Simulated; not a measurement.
# Sb2Au2Eu2, PBE: a self-consistent calculation at fixed positions

Program: an electronic-structure code (development build), plane waves with its own PAW datasets. The cell is strained, with displaced atoms. It was generated, and needn't be a real material.

## Input

Lengths are in Å, energies in eV and positions fractional. Keys for the starting density, mixing and convergence are left out.

```yaml
crystal:
  lattice:
    - [2.486811, 4.174959, 0.02784]
    - [-2.070141, 3.934394, 0.135302]
    - [-0.195316, 0.171192, 8.583777]
  atoms:
    - { symbol: Sb, position: [0.359338, 0.286618, 0.254465] }
    - { symbol: Sb, position: [0.666293, 0.67993, 0.762359] }
    - { symbol: Au, position: [0.396754, 0.30673, 0.761708] }
    - { symbol: Au, position: [0.744401, 0.637554, 0.244307] }
    - { symbol: Eu, position: [0.996246, 0.971261, 0.022539] }
    - { symbol: Eu, position: [0.100631, 0.875609, 0.490165] }
kpoints:
  mp_grid: { grid: [4, 5, 2], shift: [0.5, 0.5, 0.0] }
magnetization:
  spin_polarized: false
scf:
  occupations: { method: fermi_dirac }
  lower_state_search: "off"
hamiltonian:
  pseudopotentials: { kind: paw }
  xc: pbe
basis:
  ecutwfc: 420
```

## Result

- Free energy: -56790.8434 eV per cell, -9465.1406 eV per atom (its zero depends on the PAW datasets)
- Energy extrapolated to zero smearing: -56789.9381 eV per cell
- Valence electrons: 102
- k-points at the start of the run: 20
- Spin: not polarised

Electrons near each atom are the smooth valence density's integral over a sphere (radii in Å: Sb 1.40, Au 1.40, Eu 1.40). The spheres may overlap, only waves up to 11 Å⁻¹ are summed, and the values aren't ionic charges.

| Atom | Electrons |
|---|---|
| Sb 1 | 13.40 |
| Sb 2 | 13.37 |
| Au 3 | 18.07 |
| Au 4 | 18.06 |
| Eu 5 | 14.73 |
| Eu 6 | 14.72 |

Long-wave Fourier components of the smooth valence density, as its integral over the cell times exp(-iG·r), in electrons:

| h k l | d, Å | Re | Im |
|---|---|---|---|
| 0 0 1 | 8.571 | 2.52 | -3.22 |
| 0 0 2 | 4.285 | -27.6 | 1.55 |
| 1 0 0 | 4.144 | -2.86 | -0.12 |
| 1 1 0 | 4.035 | -4.16 | 8.00 |
| 0 1 0 | 3.787 | -1.37 | 7.01 |
| 1 0 -1 | 3.764 | -3.51 | 19.2 |
| 1 1 1 | 3.714 | -6.25 | 4.65 |
| 1 0 1 | 3.698 | 5.64 | -3.42 |
| 1 1 -1 | 3.591 | 3.92 | -3.89 |
| 0 1 1 | 3.546 | 6.43 | -5.36 |
| 0 1 -1 | 3.387 | -2.36 | -5.19 |
| 1 0 -2 | 3.014 | 34.8 | -6.79 |
| 1 1 2 | 3.004 | 39.7 | -2.18 |
| 1 0 2 | 2.946 | 37.8 | -14.6 |

This state isn't known to be the ground state.
